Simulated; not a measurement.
# F12Pd4, a composed functional: a self-consistent calculation at fixed positions

Program: an electronic-structure code (development build), plane waves with its own PAW datasets. The cell is a slab in vacuum. It was generated, and needn't be a real material.

## Input

Lengths are in Å, energies in eV and positions fractional. Keys for the starting density, mixing and convergence are left out.

```yaml
crystal:
  lattice:
    - [5.05089, 0.0, 0.0]
    - [-2.614802, -5.06685, 0.0]
    - [0.0, 0.0, 24.72855086]
  atoms:
    - { symbol: F, position: [0.252372, 0.508644, 0.48705055] }
    - { symbol: F, position: [0.60721, 0.242167, 0.65626777] }
    - { symbol: F, position: [0.344859, 0.686246, 0.37409872] }
    - { symbol: F, position: [0.707986, 0.42314, 0.54024962] }
    - { symbol: F, position: [0.805197, 0.605157, 0.43040161] }
    - { symbol: F, position: [0.150452, 0.334019, 0.59846823] }
    - { symbol: F, position: [0.354291, 0.056893, 0.4583511] }
    - { symbol: F, position: [0.704351, 0.788493, 0.6234902] }
    - { symbol: F, position: [0.895133, 0.142722, 0.40066602] }
    - { symbol: F, position: [0.25292, 0.877096, 0.57226012] }
    - { symbol: F, position: [0.443305, 0.227619, 0.34373223] }
    - { symbol: F, position: [0.804646, 0.959489, 0.51475727] }
    - { symbol: Pd, position: [0.115604, 0.908353, 0.38853364] }
    - { symbol: Pd, position: [0.486805, 0.640607, 0.55450297] }
    - { symbol: Pd, position: [0.797395, 0.277946, 0.47265444] }
    - { symbol: Pd, position: [0.168354, 0.018265, 0.6392619] }
kpoints:
  mp_grid: { grid: [4, 4, 1], shift: [0.5, 0.0, 0.0] }
magnetization:
  spin_polarized: false
scf:
  occupations: { method: fermi_dirac }
  lower_state_search: "off"
hamiltonian:
  pseudopotentials: { kind: paw }
  xc: { exchange: { slater: 0.22, pbe: 0.78 }, correlation: pbe }
efield:
  axis: 3
  dipole_correction: true
  amplitude: 0.256
basis:
  ecutwfc: 420
```

## Result

- Free energy: -37352.4272 eV per cell, -2334.5267 eV per atom (its zero depends on the PAW datasets)
- Energy extrapolated to zero smearing: -37352.2260 eV per cell
- Valence electrons: 156
- k-points at the start of the run: 8
- Spin: not polarised

Electrons near each atom are the smooth valence density's integral over a sphere (radii in Å: F 0.96, Pd 1.40). The spheres may overlap, only waves up to 11 Å⁻¹ are summed, and the values aren't ionic charges.

| Atom | Electrons |
|---|---|
| F 1 | 6.64 |
| F 2 | 6.56 |
| F 3 | 6.51 |
| F 4 | 6.64 |
| F 5 | 6.61 |
| F 6 | 6.60 |
| F 7 | 6.62 |
| F 8 | 6.63 |
| F 9 | 6.58 |
| F 10 | 6.61 |
| F 11 | 6.50 |
| F 12 | 6.61 |
| Pd 13 | 16.98 |
| Pd 14 | 17.26 |
| Pd 15 | 17.15 |
| Pd 16 | 17.02 |

Long-wave Fourier components of the smooth valence density, as the integral over the cell of the density times exp(-iG·r), in electrons:

| h k l | d, Å | Re | Im |
|---|---|---|---|
| 0 0 1 | 24.729 | -128 | 5.05 |
| 0 0 2 | 12.364 | 63.1 | -5.26 |
| 0 0 3 | 8.243 | 0.74 | 0.46 |
| 0 0 4 | 6.182 | -31.1 | 4.66 |
| 0 1 0 | 5.067 | 15.8 | -2.98 |
| 0 1 1 | 4.964 | -7.68 | 2.20 |
| 0 1 -1 | 4.964 | -7.89 | 0.12 |
| 0 0 5 | 4.946 | 23.3 | -4.92 |
| 0 1 2 | 4.688 | -7.88 | 3.24 |
| 0 1 -2 | 4.688 | -13.1 | -0.97 |
| 1 -1 0 | 4.552 | 5.40 | -13.3 |
| 1 0 0 | 4.489 | -1.54 | -7.82 |
| 1 -1 1 | 4.477 | -5.27 | 15.0 |
| 1 -1 -1 | 4.477 | 1.52 | -4.76 |

This state isn't known to be the ground state.
